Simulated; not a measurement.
# SPtLiSn, a composed functional: a self-consistent calculation at fixed positions

Program: an electronic-structure code (development build), plane waves with its own PAW datasets. The cell is a known structure type with other elements put in, then strained and with its atoms displaced. It was generated, and needn't be a real material.

## Input

Lengths are in Å, energies in eV and positions fractional. Keys for the starting density, mixing and convergence are left out.

```yaml
crystal:
  lattice:
    - [-0.055566, 3.311337, 3.307618]
    - [3.287111, 0.005046, 3.247006]
    - [3.304662, 3.268276, -0.012505]
  atoms:
    - { symbol: S, position: [0.504724, 0.486269, 0.501837] }
    - { symbol: Pt, position: [0.25947, 0.233926, 0.241517] }
    - { symbol: Li, position: [0.750319, 0.755034, 0.757522] }
    - { symbol: Sn, position: [0.005439, 0.987658, 0.002125] }
kpoints:
  mp_grid: { grid: [5, 5, 5], shift: [0.0, 0.0, 0.0] }
magnetization:
  spin_polarized: false
scf:
  occupations: { method: tetrahedron }
  lower_state_search: "off"
hamiltonian:
  pseudopotentials: { kind: paw }
  xc: { exchange: r2scan, correlation: pbe }
basis:
  ecutwfc: 500
```

## Result

- Free energy: -19685.0013 eV per cell, -4921.2503 eV per atom (its zero depends on the PAW datasets)
- Valence electrons: 41
- k-points at the start of the run: 63
- Spin: not polarised

Electrons near each atom are the smooth valence density's integral over a sphere (radii in Å: S 1.32, Pt 1.40, Li 1.40, Sn 1.40). The spheres may overlap, only waves up to 11 Å⁻¹ are summed, and the values aren't ionic charges.

| Atom | Electrons |
|---|---|
| S 1 | 5.18 |
| Pt 2 | 16.88 |
| Li 3 | 2.61 |
| Sn 4 | 12.21 |

Long-wave Fourier components of the smooth valence density, as its integral over the cell times exp(-iG·r), in electrons:

| h k l | d, Å | Re | Im |
|---|---|---|---|
| 1 0 0 | 3.869 | 5.35 | -11.3 |
| 0 0 1 | 3.803 | 6.87 | -11.1 |
| 1 1 1 | 3.784 | 4.64 | 11.1 |
| 0 1 0 | 3.776 | 7.42 | -10.5 |
| 0 1 1 | 3.323 | -1.79 | -0.87 |
| 1 0 1 | 3.287 | -1.91 | -0.37 |
| 1 1 0 | 3.283 | -1.90 | 0.13 |
| 1 0 -1 | 2.361 | 17.7 | -1.02 |
| 1 -1 0 | 2.350 | 17.5 | -2.15 |
| 2 1 1 | 2.340 | 17.5 | 0.16 |
| 1 1 2 | 2.324 | 17.3 | 1.15 |
| 1 2 1 | 2.310 | 17.0 | 2.24 |
| 0 1 -1 | 2.306 | 17.2 | 1.10 |
| 1 -1 -1 | 2.021 | 5.96 | 4.42 |

This state isn't known to be the ground state.
